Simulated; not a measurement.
# BaMg2Li3Ge2RhF6, LDA: a self-consistent calculation at fixed positions

Program: an electronic-structure code (development build), plane waves with its own PAW datasets. The cell is a stack of two films. It was generated, and needn't be a real material.

## Input

Lengths are in Å, energies in eV and positions fractional. Keys for the starting density, mixing and convergence are left out.

```yaml
crystal:
  lattice:
    - [5.216525, -0.148174, 0.029082]
    - [-2.306552, -4.183818, -0.079181]
    - [0.07562, 0.201993, 12.445063]
  atoms:
    - { symbol: Ba, position: [0.70703, 0.400909, 0.076812], spin: 0.0 }
    - { symbol: Mg, position: [0.041887, 0.057325, 0.422426], spin: 0.0 }
    - { symbol: Mg, position: [0.681764, 0.415776, 0.332108], spin: 0.0 }
    - { symbol: Li, position: [0.406895, 0.738716, 0.27502], spin: 0.0 }
    - { symbol: Li, position: [0.360506, 0.753395, 0.506082], spin: 0.0 }
    - { symbol: Ge, position: [0.006297, 0.069188, 0.250599], spin: 0.0 }
    - { symbol: Ge, position: [0.711259, 0.410295, 0.501611], spin: 0.0 }
    - { symbol: Li, position: [0.254815, 0.777557, 0.933936], spin: 0.0 }
    - { symbol: Rh, position: [0.918699, 0.118067, 0.758226], spin: 1.0 }
    - { symbol: F, position: [0.602714, 0.139477, 0.842093], spin: 0.0 }
    - { symbol: F, position: [0.74363, 0.244159, 0.633397], spin: 0.0 }
    - { symbol: F, position: [0.71843, 0.710916, 0.719962], spin: 0.0 }
    - { symbol: F, position: [0.222109, 0.160362, 0.665463], spin: 0.0 }
    - { symbol: F, position: [0.086187, 0.02534, 0.881891], spin: 0.0 }
    - { symbol: F, position: [0.111396, 0.557739, 0.795335], spin: 0.0 }
kpoints:
  mp_grid: { grid: [4, 4, 2], shift: [0.0, 0.0, 0.0] }
magnetization:
  spin_polarized: true
scf:
  occupations: { method: fermi_dirac }
hamiltonian:
  pseudopotentials: { kind: paw }
  xc: lda
basis:
  ecutwfc: 420
```

## Result

- Free energy: -29657.4363 eV per cell, -1977.1624 eV per atom (its zero depends on the PAW datasets)
- Energy extrapolated to zero smearing: -29657.3246 eV per cell
- Valence electrons: 126
- k-points at the start of the run: 20
- Spin: collinear
- Total spin moment of the cell: about 0.3 μB

Electrons near each atom are the smooth valence density's integral over a sphere (radii in Å: Ba 1.40, Mg 1.40, Li 1.40, Ge 1.40, Rh 1.40, F 0.96). The spheres may overlap, only waves up to 11 Å⁻¹ are summed, and the values aren't ionic charges. The spin moments are the program's own, from other spheres that don't overlap.

| Atom | Electrons | Spin moment, μB |
|---|---|---|
| Ba 1 | 7.32 | 0.00 |
| Mg 2 | 9.17 | 0.00 |
| Mg 3 | 9.27 | 0.00 |
| Li 4 | 2.58 | 0.00 |
| Li 5 | 2.44 | 0.00 |
| Ge 6 | 12.98 | 0.00 |
| Ge 7 | 13.14 | 0.00 |
| Li 8 | 3.01 | 0.00 |
| Rh 9 | 17.15 | 0.14 |
| F 10 | 6.65 | 0.01 |
| F 11 | 6.68 | 0.00 |
| F 12 | 6.72 | 0.04 |
| F 13 | 6.66 | 0.01 |
| F 14 | 6.68 | 0.00 |
| F 15 | 6.69 | 0.02 |

Long-wave Fourier components of the smooth valence density, as its integral over the cell times exp(-iG·r), in electrons:

| h k l | d, Å | Re | Im |
|---|---|---|---|
| 0 0 1 | 12.440 | -17.3 | 19.2 |
| 0 0 2 | 6.220 | -26.8 | 14.4 |
| 1 0 0 | 4.640 | 25.2 | 26.1 |
| 1 0 -1 | 4.354 | 2.37 | -16.6 |
| 1 0 1 | 4.340 | -0.76 | -6.52 |
| 1 -1 0 | 4.246 | 11.3 | -7.97 |
| 0 1 0 | 4.246 | 13.2 | -32.3 |
| 0 0 3 | 4.147 | -6.11 | -9.88 |
| 0 1 -1 | 4.058 | 2.37 | 2.42 |
| 1 -1 1 | 4.053 | -16.6 | -1.32 |
| 1 -1 -1 | 3.985 | 6.00 | 16.4 |
| 0 1 1 | 3.979 | 11.2 | 16.6 |
| 1 0 -2 | 3.728 | -24.7 | -8.71 |
| 1 0 2 | 3.711 | -14.0 | 7.52 |

This state isn't known to be the ground state.
